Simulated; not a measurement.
# CrNi2Au, PBE: a self-consistent calculation at fixed positions

Program: an electronic-structure code (development build), plane waves with its own PAW datasets. The cell is a known structure type with other elements put in, at an estimated volume, with no exact symmetry. It was generated, and needn't be a real material.

## Input

Lengths are in Å, energies in eV and positions fractional. Keys for the starting density, mixing and convergence are left out.

```yaml
crystal:
  lattice:
    - [3.56370566, 0.0271798, -0.12452607]
    - [-0.02543723, 3.6548869, 0.08075198]
    - [0.09622974, 0.14119452, 3.65001749]
  atoms:
    - { symbol: Cr, position: [0.973100053, 0.996911701, 0.002596065], spin: 2.76, spin_axis: [0.0, 0.0, 1.0] }
    - { symbol: Ni, position: [0.003766241, 0.506463329, 0.509828234], spin: 1.84, spin_axis: [0.86603, 0.0, -0.5] }
    - { symbol: Ni, position: [0.499500601, 0.018939659, 0.482433531], spin: 1.84, spin_axis: [-0.86603, 0.0, -0.5] }
    - { symbol: Au, position: [0.513649829, 0.483193746, 0.02073862] }
kpoints:
  mp_grid: { grid: [5, 5, 5], shift: [0.0, 0.0, 0.0] }
magnetization:
  noncollinear: true
  spin_orbit: false
scf:
  occupations: { method: fermi_dirac, width: 0.0823 }
hamiltonian:
  pseudopotentials: { kind: paw }
  xc: pbe
basis:
  ecutwfc: 420
```

## Result

The moments were held by a constraint that the input above leaves out: spin_locking {"lock_directions": true}.

- Free energy: -28205.3429 eV per cell, -7051.3357 eV per atom (its zero depends on the PAW datasets)
- Energy extrapolated to zero smearing: -28205.2976 eV per cell
- Valence electrons: 69
- k-points at the start of the run: 63
- Spin: spinor wavefunctions
- Total spin moment of the cell: about (0.0, 0.0, 3.0) μB

Electrons near each atom are the smooth valence density's integral over a sphere (radii in Å: Cr 1.40, Ni 1.38, Au 1.40). The spheres may overlap, only waves up to 11 Å⁻¹ are summed, and the values aren't ionic charges. The spin moments are the program's own, under a smooth weight round each atom that overlaps its neighbours', so an atom can show some of a neighbour's spin and they needn't add up to the total.

| Atom | Electrons | Spin moment (x, y, z), μB |
|---|---|---|
| Cr 1 | 13.79 | 0.00, 0.00, 2.51 |
| Ni 2 | 18.08 | 0.00, 0.00, 0.05 |
| Ni 3 | 18.14 | 0.00, 0.00, 0.06 |
| Au 4 | 18.43 | 0.00, 0.00, 0.15 |

Long-wave Fourier components of the smooth valence density, as its integral over the cell times exp(-iG·r), in electrons:

| h k l | d, Å | Re | Im |
|---|---|---|---|
| 0 1 0 | 3.649 | -3.01 | -2.38 |
| 0 0 1 | 3.647 | -5.55 | -2.65 |
| 1 0 0 | 3.566 | -3.02 | 2.52 |
| 0 1 1 | 2.661 | -1.83 | -0.93 |
| 1 0 -1 | 2.560 | -1.79 | -0.71 |
| 1 1 0 | 2.551 | -6.75 | 4.01 |
| 1 -1 0 | 2.550 | -6.89 | -2.37 |
| 1 0 1 | 2.539 | -1.45 | 5.86 |
| 0 1 -1 | 2.505 | -0.90 | 1.10 |
| 1 -1 -1 | 2.139 | 36.8 | 1.69 |
| 1 1 1 | 2.127 | 36.5 | -1.08 |
| 1 1 -1 | 2.055 | 35.0 | 0.05 |
| 1 -1 1 | 2.044 | 34.6 | 0.58 |
| 0 2 0 | 1.825 | 30.7 | -1.58 |
